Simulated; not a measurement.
# Br4Rb2Au2Pd, BLYP: a self-consistent calculation at fixed positions

Program: an electronic-structure code (development build), plane waves with its own PAW datasets. The cell is a known structure type with other elements put in, then strained and with its atoms displaced. It was generated, and needn't be a real material.

## Input

Lengths are in Å, energies in eV and positions fractional. Keys for the starting density, mixing and convergence are left out.

```yaml
crystal:
  lattice:
    - [-3.901775, 3.700189, 4.104124]
    - [3.936191, -3.977539, 4.39471]
    - [3.915915, 3.991679, -4.362632]
  atoms:
    - { symbol: Br, position: [0.180316, 0.175594, 0.363295] }
    - { symbol: Br, position: [0.172974, 0.771731, 0.98497] }
    - { symbol: Br, position: [0.772661, 0.78115, 0.588378] }
    - { symbol: Br, position: [0.820088, 0.176941, 0.975307] }
    - { symbol: Rb, position: [0.301966, 0.785924, 0.522864] }
    - { symbol: Rb, position: [0.733216, 0.268664, 0.481304] }
    - { symbol: Au, position: [0.381534, 0.32866, 0.036782] }
    - { symbol: Au, position: [0.62979, 0.65731, 0.945443] }
    - { symbol: Pd, position: [0.964591, 0.95912, 0.945682] }
kpoints:
  mp_grid: { grid: [3, 3, 3], shift: [0.0, 0.5, 0.5] }
magnetization:
  spin_polarized: false
scf:
  occupations: { method: fermi_dirac, width: 0.1003 }
  lower_state_search: "off"
hamiltonian:
  pseudopotentials: { kind: paw }
  xc: blyp
basis:
  ecutwfc: 420
```

## Result

- Free energy: -51077.6320 eV per cell, -5675.2924 eV per atom (its zero depends on the PAW datasets)
- Energy extrapolated to zero smearing: -51077.6269 eV per cell
- Valence electrons: 102
- k-points at the start of the run: 14
- Spin: not polarised

Electrons near each atom are the smooth valence density's integral over a sphere (radii in Å: Br 1.40, Rb 1.40, Au 1.40, Pd 1.40). The spheres may overlap, only waves up to 11 Å⁻¹ are summed, and the values aren't ionic charges.

| Atom | Electrons |
|---|---|
| Br 1 | 6.28 |
| Br 2 | 6.39 |
| Br 3 | 6.94 |
| Br 4 | 6.76 |
| Rb 5 | 7.48 |
| Rb 6 | 7.46 |
| Au 7 | 17.66 |
| Au 8 | 17.67 |
| Pd 9 | 18.77 |

Long-wave Fourier components of the smooth valence density, as its integral over the cell times exp(-iG·r), in electrons:

| h k l | d, Å | Re | Im |
|---|---|---|---|
| 0 1 -1 | 5.891 | 15.5 | -1.33 |
| 0 1 0 | 5.787 | 5.73 | 4.10 |
| 1 0 -1 | 5.739 | 10.5 | -1.06 |
| 1 0 0 | 5.515 | -3.13 | 5.09 |
| 0 0 1 | 5.501 | 35.0 | 7.24 |
| 1 -1 0 | 5.479 | 36.6 | -2.67 |
| 1 1 -1 | 4.242 | 5.82 | 7.49 |
| 1 -1 -1 | 3.926 | 39.9 | -5.60 |
| 1 -1 1 | 3.840 | 34.6 | 3.00 |
| 0 2 -1 | 3.444 | 4.44 | -1.90 |
| 1 1 -2 | 3.429 | 4.80 | -3.43 |
| 1 1 0 | 3.294 | 14.7 | 2.88 |
| 2 0 -1 | 3.271 | 16.7 | 1.57 |
| 1 -2 0 | 3.271 | 2.52 | -1.01 |

This state isn't known to be the ground state.
